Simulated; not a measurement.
# Te8Mo4, a composed functional: a self-consistent calculation at fixed positions

Program: an electronic-structure code (development build), plane waves with its own PAW datasets. The cell is a slab in vacuum. It was generated, and needn't be a real material.

## Input

Lengths are in Å, energies in eV and positions fractional. Keys for the starting density, mixing and convergence are left out.

```yaml
crystal:
  lattice:
    - [3.494747, 0.0, 0.0]
    - [-0.155835, -6.345287, 0.0]
    - [0.0, 0.0, 28.19895613]
  atoms:
    - { symbol: Te, position: [0.865169, 0.523091, 0.3014296] }
    - { symbol: Te, position: [0.252051, 0.459169, 0.45039268] }
    - { symbol: Te, position: [0.308214, 0.525288, 0.6763714] }
    - { symbol: Te, position: [0.78235, 0.360206, 0.58670795] }
    - { symbol: Te, position: [0.776552, 0.959926, 0.6985704] }
    - { symbol: Te, position: [0.330736, 0.851599, 0.5576187] }
    - { symbol: Mo, position: [0.795316, 0.293843, 0.39917845] }
    - { symbol: Mo, position: [0.211763, 0.684261, 0.38440867] }
    - { symbol: Te, position: [0.34281, 0.05657, 0.34149806] }
    - { symbol: Te, position: [0.76083, 0.926187, 0.44335593] }
    - { symbol: Mo, position: [0.41185, 0.065281, 0.62952835] }
    - { symbol: Mo, position: [0.799867, 0.713423, 0.63126942] }
kpoints:
  mp_grid: { grid: [5, 3, 1], shift: [0.0, 0.5, 0.0] }
magnetization:
  spin_polarized: false
scf:
  occupations: { method: fermi_dirac }
  lower_state_search: "off"
hamiltonian:
  pseudopotentials: { kind: paw }
  xc: { exchange: r2scan, correlation: pbe }
efield:
  axis: 3
  dipole_correction: true
basis:
  ecutwfc: 500
```

## Result

- Free energy: -75819.7623 eV per cell, -6318.3135 eV per atom (its zero depends on the PAW datasets)
- Energy extrapolated to zero smearing: -75819.6852 eV per cell
- Valence electrons: 184
- k-points at the start of the run: 8
- Spin: not polarised

Electrons near each atom are the smooth valence density's integral over a sphere (radii in Å: Te 1.40, Mo 1.40). The spheres may overlap, only waves up to 11 Å⁻¹ are summed, and the values aren't ionic charges.

| Atom | Electrons |
|---|---|
| Te 1 | 13.99 |
| Te 2 | 14.62 |
| Te 3 | 14.41 |
| Te 4 | 14.28 |
| Te 5 | 14.40 |
| Te 6 | 14.26 |
| Mo 7 | 12.87 |
| Mo 8 | 12.75 |
| Te 9 | 14.18 |
| Te 10 | 14.20 |
| Mo 11 | 12.97 |
| Mo 12 | 13.27 |

Long-wave Fourier components of the smooth valence density, as its integral over the cell times exp(-iG·r), in electrons:

| h k l | d, Å | Re | Im |
|---|---|---|---|
| 0 0 1 | 28.199 | -125 | 7.18 |
| 0 0 2 | 14.100 | 6.53 | -3.73 |
| 0 0 3 | 9.400 | 64.0 | -8.56 |
| 0 0 4 | 7.050 | -52.1 | 18.2 |
| 0 1 0 | 6.345 | -2.42 | 12.3 |
| 0 1 1 | 6.191 | -8.68 | 4.39 |
| 0 1 -1 | 6.191 | 10.0 | -19.1 |
| 0 1 2 | 5.786 | 11.4 | -8.12 |
| 0 1 -2 | 5.786 | -8.02 | 5.65 |
| 0 0 5 | 5.640 | 13.0 | -17.5 |
| 0 1 3 | 5.259 | -2.83 | -0.76 |
| 0 1 -3 | 5.259 | 1.32 | 6.78 |
| 0 1 4 | 4.716 | -6.47 | 2.73 |
| 0 1 -4 | 4.716 | 2.42 | 3.33 |

This state isn't known to be the ground state.
